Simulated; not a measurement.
# Lu2As2O8, a composed functional: a self-consistent calculation at fixed positions

Program: an electronic-structure code (development build), plane waves with its own PAW datasets. The cell matches entry 9011135 of the Crystallography Open Database, at 1.011 times its volume per atom.

## Input

Lengths are in Å, energies in eV and positions fractional. Keys for the starting density, mixing and convergence are left out.

```yaml
crystal:
  lattice:
    - [-3.487309, 3.487309, 3.124978]
    - [3.487309, -3.487309, 3.124978]
    - [3.487309, 3.487309, -3.124978]
  atoms:
    - { symbol: Lu, position: [0.875, 0.125, 0.75] }
    - { symbol: Lu, position: [0.125, 0.875, 0.25] }
    - { symbol: As, position: [0.625, 0.375, 0.25] }
    - { symbol: As, position: [0.375, 0.625, 0.75] }
    - { symbol: O, position: [0.6322, 0.1989, 0.4333] }
    - { symbol: O, position: [0.1989, 0.2656, 0.5667] }
    - { symbol: O, position: [0.2656, 0.1989, 0.0667] }
    - { symbol: O, position: [0.1989, 0.6322, 0.9333] }
    - { symbol: O, position: [0.3678, 0.8011, 0.5667] }
    - { symbol: O, position: [0.8011, 0.3678, 0.0667] }
    - { symbol: O, position: [0.7344, 0.8011, 0.9333] }
    - { symbol: O, position: [0.8011, 0.7344, 0.4333] }
kpoints:
  mp_grid: { grid: [4, 4, 4], shift: [0.5, 0.5, 0.5] }
magnetization:
  spin_polarized: false
scf:
  occupations: { method: methfessel_paxton, width: 0.2556 }
  lower_state_search: "off"
hamiltonian:
  pseudopotentials: { kind: paw }
  xc:
    exchange: { pbe: { weight: 1.0, kappa: 0.952, mu: 0.2091 } }
    correlation: pbe
basis:
  ecutwfc: 420
```

## Result

- Free energy: -43693.5427 eV per cell, -3641.1286 eV per atom (its zero depends on the PAW datasets)
- Energy extrapolated to zero smearing: -43693.5427 eV per cell
- Valence electrons: 128
- k-points at the start of the run: 11
- Spin: not polarised

Electrons near each atom are the smooth valence density's integral over a sphere (radii in Å: Lu 1.40, As 1.40, O 0.95). The spheres may overlap, only waves up to 11 Å⁻¹ are summed, and the values aren't ionic charges.

| Atom | Electrons |
|---|---|
| Lu 1 | 22.93 |
| Lu 2 | 22.93 |
| As 3 | 16.86 |
| As 4 | 16.86 |
| O 5 | 5.83 |
| O 6 | 5.83 |
| O 7 | 5.83 |
| O 8 | 5.83 |
| O 9 | 5.83 |
| O 10 | 5.83 |
| O 11 | 5.83 |
| O 12 | 5.83 |

Long-wave Fourier components of the smooth valence density, as its integral over the cell times exp(-iG·r), in electrons:

| h k l | d, Å | Re | Im |
|---|---|---|---|
| 1 0 -1 | 4.655 | 10.7 | 0.00 |
| 0 1 0 | 4.655 | 10.7 | 0.00 |
| 0 1 -1 | 4.655 | -10.7 | 0.00 |
| 1 0 0 | 4.655 | 10.7 | 0.00 |
| 1 -1 1 | 3.487 | -64.7 | 0.00 |
| 1 -1 -1 | 3.487 | 64.7 | 0.00 |
| 0 1 1 | 2.791 | -0.15 | 0.00 |
| 0 1 -2 | 2.791 | 0.15 | 0.00 |
| 1 0 1 | 2.791 | 0.15 | 0.00 |
| 1 0 -2 | 2.791 | 0.15 | 0.00 |
| 1 -2 0 | 2.791 | 0.15 | 0.00 |
| 1 -2 1 | 2.791 | 0.15 | 0.00 |
| 2 -1 0 | 2.791 | 0.15 | 0.00 |
| 2 -1 -1 | 2.791 | -0.15 | 0.00 |

This state isn't known to be the ground state.
